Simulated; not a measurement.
# As4Nb5Pd4, r2SCAN: a self-consistent calculation at fixed positions

Program: an electronic-structure code (development build), plane waves with its own PAW datasets. The cell matches entry 1536211 of the Crystallography Open Database, at 1.003 times its volume per atom.

## Input

Lengths are in Å, energies in eV and positions fractional. Keys for the starting density, mixing and convergence are left out.

```yaml
crystal:
  lattice:
    - [0.0, 0.0, 3.79024]
    - [5.227594, -5.227594, 1.89512]
    - [5.227594, 5.227594, -1.89512]
  atoms:
    - { symbol: As, position: [0.24482, 0.82177, 0.31141] }
    - { symbol: As, position: [0.06659, 0.68859, 0.82177] }
    - { symbol: As, position: [0.75518, 0.17823, 0.68859] }
    - { symbol: As, position: [0.93341, 0.31141, 0.17823] }
    - { symbol: Nb, position: [0.38055, 0.92917, 0.69027] }
    - { symbol: Nb, position: [0.30972, 0.30973, 0.92917] }
    - { symbol: Nb, position: [0.61945, 0.07083, 0.30973] }
    - { symbol: Nb, position: [0.69028, 0.69027, 0.07083] }
    - { symbol: Pd, position: [0.11028, 0.29519, 0.51575] }
    - { symbol: Pd, position: [0.40547, 0.48425, 0.29519] }
    - { symbol: Pd, position: [0.88972, 0.70481, 0.48425] }
    - { symbol: Pd, position: [0.59453, 0.51575, 0.70481] }
    - { symbol: Nb, position: [0.0, 0.0, 0.0] }
kpoints:
  mp_grid: { grid: [5, 3, 3], shift: [0.0, 0.0, 0.0] }
magnetization:
  spin_polarized: false
scf:
  occupations: { method: fermi_dirac }
  lower_state_search: "off"
hamiltonian:
  pseudopotentials: { kind: paw }
  xc: r2scan
basis:
  ecutwfc: 500
```

## Result

- Free energy: -70226.9169 eV per cell, -5402.0705 eV per atom (its zero depends on the PAW datasets)
- Energy extrapolated to zero smearing: -70226.8213 eV per cell
- Valence electrons: 197
- k-points at the start of the run: 23
- Spin: not polarised

Electrons near each atom are the smooth valence density's integral over a sphere (radii in Å: As 1.40, Nb 1.40, Pd 1.40). The spheres may overlap, only waves up to 11 Å⁻¹ are summed, and the values aren't ionic charges.

| Atom | Electrons |
|---|---|
| As 1 | 14.69 |
| As 2 | 14.69 |
| As 3 | 14.69 |
| As 4 | 14.69 |
| Nb 5 | 11.29 |
| Nb 6 | 11.29 |
| Nb 7 | 11.29 |
| Nb 8 | 11.29 |
| Pd 9 | 17.62 |
| Pd 10 | 17.62 |
| Pd 11 | 17.62 |
| Pd 12 | 17.62 |
| Nb 13 | 11.48 |

Long-wave Fourier components of the smooth valence density, as its integral over the cell times exp(-iG·r), in electrons:

| h k l | d, Å | Re | Im |
|---|---|---|---|
| 0 1 0 | 7.393 | -16.9 | 0.00 |
| 0 0 1 | 7.393 | -16.9 | 0.00 |
| 0 1 1 | 5.228 | 5.59 | 0.00 |
| 0 1 -1 | 5.228 | 5.59 | 0.00 |
| 0 2 0 | 3.696 | -19.8 | 0.00 |
| 0 0 2 | 3.696 | -19.8 | 0.00 |
| 1 0 0 | 3.563 | 9.89 | 0.00 |
| 1 0 -1 | 3.563 | 9.89 | 0.00 |
| 1 1 0 | 3.563 | 9.89 | 0.00 |
| 1 1 -1 | 3.563 | 9.89 | 0.00 |
| 0 1 2 | 3.306 | -10.5 | 0.00 |
| 0 2 1 | 3.306 | 23.9 | 0.00 |
| 0 2 -1 | 3.306 | -10.5 | 0.00 |
| 0 1 -2 | 3.306 | 23.9 | 0.00 |

This state isn't known to be the ground state.
